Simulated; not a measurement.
# Sn2Al2Sr3, PBE: a self-consistent calculation at fixed positions

Program: an electronic-structure code (development build), plane waves with its own PAW datasets. The cell is strained, with displaced atoms. It was generated, and needn't be a real material.

## Input

Lengths are in Å, energies in eV and positions fractional. Keys for the starting density, mixing and convergence are left out.

```yaml
crystal:
  lattice:
    - [-0.116242, 0.098629, 4.916303]
    - [4.579922, -0.128731, -0.10498]
    - [2.062727, 9.953034, -2.313194]
  atoms:
    - { symbol: Sn, position: [0.34008, 0.643729, 0.715707] }
    - { symbol: Sn, position: [0.647194, 0.35854, 0.278207] }
    - { symbol: Al, position: [0.430019, 0.060552, 0.875914] }
    - { symbol: Al, position: [0.554732, 0.938997, 0.128411] }
    - { symbol: Sr, position: [0.975363, 0.5257, 0.992139] }
    - { symbol: Sr, position: [0.179378, 0.803438, 0.369719] }
    - { symbol: Sr, position: [0.819138, 0.181004, 0.632134] }
kpoints:
  mp_grid: { grid: [4, 4, 2], shift: [0.0, 0.5, 0.5] }
magnetization:
  spin_polarized: false
scf:
  occupations: { method: fermi_dirac }
  lower_state_search: "off"
hamiltonian:
  pseudopotentials: { kind: paw }
  xc: pbe
basis:
  ecutwfc: 420
```

## Result

- Free energy: -23759.5573 eV per cell, -3394.2225 eV per atom (its zero depends on the PAW datasets)
- Energy extrapolated to zero smearing: -23759.5153 eV per cell
- Valence electrons: 64
- k-points at the start of the run: 16
- Spin: not polarised

Electrons near each atom are the smooth valence density's integral over a sphere (radii in Å: Sn 1.40, Al 1.40, Sr 1.40). The spheres may overlap, only waves up to 11 Å⁻¹ are summed, and the values aren't ionic charges.

| Atom | Electrons |
|---|---|
| Sn 1 | 12.33 |
| Sn 2 | 12.34 |
| Al 3 | 2.01 |
| Al 4 | 2.03 |
| Sr 5 | 7.99 |
| Sr 6 | 8.01 |
| Sr 7 | 8.01 |

Long-wave Fourier components of the smooth valence density, as its integral over the cell times exp(-iG·r), in electrons:

| h k l | d, Å | Re | Im |
|---|---|---|---|
| 0 0 1 | 10.049 | -4.71 | 0.38 |
| 0 0 2 | 5.025 | -15.0 | -0.08 |
| 1 0 0 | 4.811 | -2.80 | 0.46 |
| 1 0 -1 | 4.729 | -6.14 | 0.28 |
| 0 1 0 | 4.511 | -12.3 | 1.42 |
| 0 1 1 | 4.405 | -12.0 | 0.78 |
| 1 0 1 | 4.033 | 12.0 | 2.34 |
| 1 0 -2 | 3.891 | 10.7 | 0.13 |
| 0 1 -1 | 3.876 | 1.82 | 0.18 |
| 0 1 2 | 3.683 | 1.19 | 0.46 |
| 1 -1 -1 | 3.423 | 22.0 | -1.39 |
| 0 0 3 | 3.350 | 22.4 | 1.25 |
| 1 -1 0 | 3.309 | -18.0 | -1.58 |
| 1 1 0 | 3.273 | 21.2 | 1.07 |

This state isn't known to be the ground state.
